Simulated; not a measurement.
# Au2Sc2Sb4, r2SCAN: a self-consistent calculation at fixed positions

Program: an electronic-structure code (development build), plane waves with its own PAW datasets. The cell is a known structure type with other elements put in, at an estimated volume. It was generated, and needn't be a real material.

## Input

Lengths are in Å, energies in eV and positions fractional. Keys for the starting density, mixing and convergence are left out.

```yaml
crystal:
  lattice:
    - [1.934502, 3.350655, 0.0]
    - [-1.934502, 3.350655, 0.0]
    - [0.0, 0.0, 14.749187]
  atoms:
    - { symbol: Au, position: [0.3333, 0.3334, 0.25] }
    - { symbol: Au, position: [0.6666, 0.6667, 0.75] }
    - { symbol: Sc, position: [0.0, 0.0, 0.0] }
    - { symbol: Sc, position: [0.0, 0.0, 0.5] }
    - { symbol: Sb, position: [0.3333, 0.3334, 0.0808] }
    - { symbol: Sb, position: [0.6666, 0.6667, 0.5808] }
    - { symbol: Sb, position: [0.3333, 0.3334, 0.4192] }
    - { symbol: Sb, position: [0.6667, 0.6667, 0.9192] }
kpoints:
  mp_grid: { grid: [5, 5, 2], shift: [0.0, 0.0, 0.5] }
magnetization:
  spin_polarized: false
scf:
  occupations: { method: fermi_dirac }
  lower_state_search: "off"
hamiltonian:
  pseudopotentials: { kind: paw }
  xc: r2scan
basis:
  ecutwfc: 500
```

## Result

- Free energy: -56599.0696 eV per cell, -7074.8837 eV per atom (its zero depends on the PAW datasets)
- Energy extrapolated to zero smearing: -56598.9714 eV per cell
- Valence electrons: 120
- k-points at the start of the run: 25
- Spin: not polarised

Electrons near each atom are the smooth valence density's integral over a sphere (radii in Å: Au 1.40, Sc 1.40, Sb 1.40). The spheres may overlap, only waves up to 11 Å⁻¹ are summed, and the values aren't ionic charges.

| Atom | Electrons |
|---|---|
| Au 1 | 17.92 |
| Au 2 | 17.92 |
| Sc 3 | 10.45 |
| Sc 4 | 10.45 |
| Sb 5 | 13.56 |
| Sb 6 | 13.56 |
| Sb 7 | 13.56 |
| Sb 8 | 13.56 |

Long-wave Fourier components of the smooth valence density, as its integral over the cell times exp(-iG·r), in electrons:

| h k l | d, Å | Re | Im |
|---|---|---|---|
| 0 0 2 | 7.375 | 13.2 | 0.00 |
| 0 0 4 | 3.687 | 24.2 | 0.00 |
| 0 1 0 | 3.351 | -18.2 | 0.01 |
| 1 0 0 | 3.351 | -18.2 | -0.01 |
| 1 1 0 | 3.351 | -18.2 | 0.00 |
| 0 1 1 | 3.267 | -37.7 | 0.01 |
| 0 1 -1 | 3.267 | 37.7 | -0.01 |
| 1 0 1 | 3.267 | -37.7 | -0.01 |
| 1 0 -1 | 3.267 | 37.7 | 0.01 |
| 1 1 1 | 3.267 | 37.7 | 0.00 |
| 1 1 -1 | 3.267 | -37.7 | 0.01 |
| 0 1 2 | 3.050 | 15.3 | 0.00 |
| 0 1 -2 | 3.050 | 15.3 | 0.00 |
| 1 0 2 | 3.050 | 15.3 | 0.01 |

This state isn't known to be the ground state.
